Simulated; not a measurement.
# Cl2O12N2, r2SCAN: a self-consistent calculation at fixed positions

Program: an electronic-structure code (development build), plane waves with its own PAW datasets. The cell is disordered. It was generated, and needn't be a real material.

## Input

Lengths are in Å, energies in eV and positions fractional. Keys for the starting density, mixing and convergence are left out.

```yaml
crystal:
  lattice:
    - [5.566527, 0.895902, 0.4301]
    - [-0.202189, 7.010436, -0.762375]
    - [0.324726, 0.859016, 6.364605]
  atoms:
    - { symbol: Cl, position: [0.19034, 0.542629, 0.12211] }
    - { symbol: Cl, position: [0.333555, 0.714722, 0.702528] }
    - { symbol: O, position: [0.722957, 0.240635, 0.602062] }
    - { symbol: O, position: [0.688252, 0.915742, 0.514246] }
    - { symbol: O, position: [0.902657, 0.593416, 0.548015] }
    - { symbol: O, position: [0.938944, 0.980067, 0.764041] }
    - { symbol: "N", position: [0.167335, 0.208109, 0.913258] }
    - { symbol: "N", position: [0.543211, 0.705, 0.281082] }
    - { symbol: O, position: [0.112659, 0.851918, 0.380358] }
    - { symbol: O, position: [0.86717, 0.886815, 0.118015] }
    - { symbol: O, position: [0.622036, 0.346821, 0.954524] }
    - { symbol: O, position: [0.285077, 0.083097, 0.556594] }
    - { symbol: O, position: [0.722185, 0.667692, 0.906517] }
    - { symbol: O, position: [0.787762, 0.392486, 0.270588] }
    - { symbol: O, position: [0.374173, 0.398668, 0.466549] }
    - { symbol: O, position: [0.554289, 0.131625, 0.244036] }
kpoints:
  mp_grid: { grid: [3, 3, 3], shift: [0.0, 0.0, 0.0] }
magnetization:
  spin_polarized: false
scf:
  occupations: { method: fermi_dirac }
  lower_state_search: "off"
hamiltonian:
  pseudopotentials: { kind: paw }
  xc: r2scan
basis:
  ecutwfc: 500
```

## Result

- Free energy: -9675.1001 eV per cell, -604.6938 eV per atom (its zero depends on the PAW datasets)
- Energy extrapolated to zero smearing: -9674.6649 eV per cell
- Valence electrons: 96
- k-points at the start of the run: 14
- Spin: not polarised

Electrons near each atom are the smooth valence density's integral over a sphere (radii in Å: Cl 1.28, O 0.95, N 1.02). The spheres may overlap, only waves up to 11 Å⁻¹ are summed, and the values aren't ionic charges.

| Atom | Electrons |
|---|---|
| Cl 1 | 5.75 |
| Cl 2 | 5.74 |
| O 3 | 5.01 |
| O 4 | 5.02 |
| O 5 | 5.04 |
| O 6 | 5.03 |
| N 7 | 3.87 |
| N 8 | 3.87 |
| O 9 | 5.05 |
| O 10 | 5.03 |
| O 11 | 5.03 |
| O 12 | 5.03 |
| O 13 | 5.04 |
| O 14 | 5.03 |
| O 15 | 5.04 |
| O 16 | 5.02 |

Long-wave Fourier components of the smooth valence density, as its integral over the cell times exp(-iG·r), in electrons:

| h k l | d, Å | Re | Im |
|---|---|---|---|
| 0 1 0 | 7.003 | 0.22 | 3.11 |
| 0 0 1 | 6.361 | -10.5 | -2.63 |
| 1 0 0 | 5.554 | -2.11 | 10.4 |
| 0 1 1 | 4.724 | -5.64 | 3.42 |
| 0 1 -1 | 4.693 | -6.35 | -5.08 |
| 1 1 0 | 4.627 | 5.38 | 8.73 |
| 1 0 1 | 4.519 | 4.65 | 7.74 |
| 1 -1 0 | 4.120 | 4.71 | -8.13 |
| 1 1 1 | 3.986 | 8.10 | 1.90 |
| 1 0 -1 | 3.913 | 1.37 | 0.18 |
| 1 -1 1 | 3.633 | 5.90 | 10.3 |
| 1 1 -1 | 3.538 | -4.73 | -3.39 |
| 0 2 0 | 3.501 | -2.34 | 2.68 |
| 1 -1 -1 | 3.306 | 9.23 | -2.98 |

This state isn't known to be the ground state.
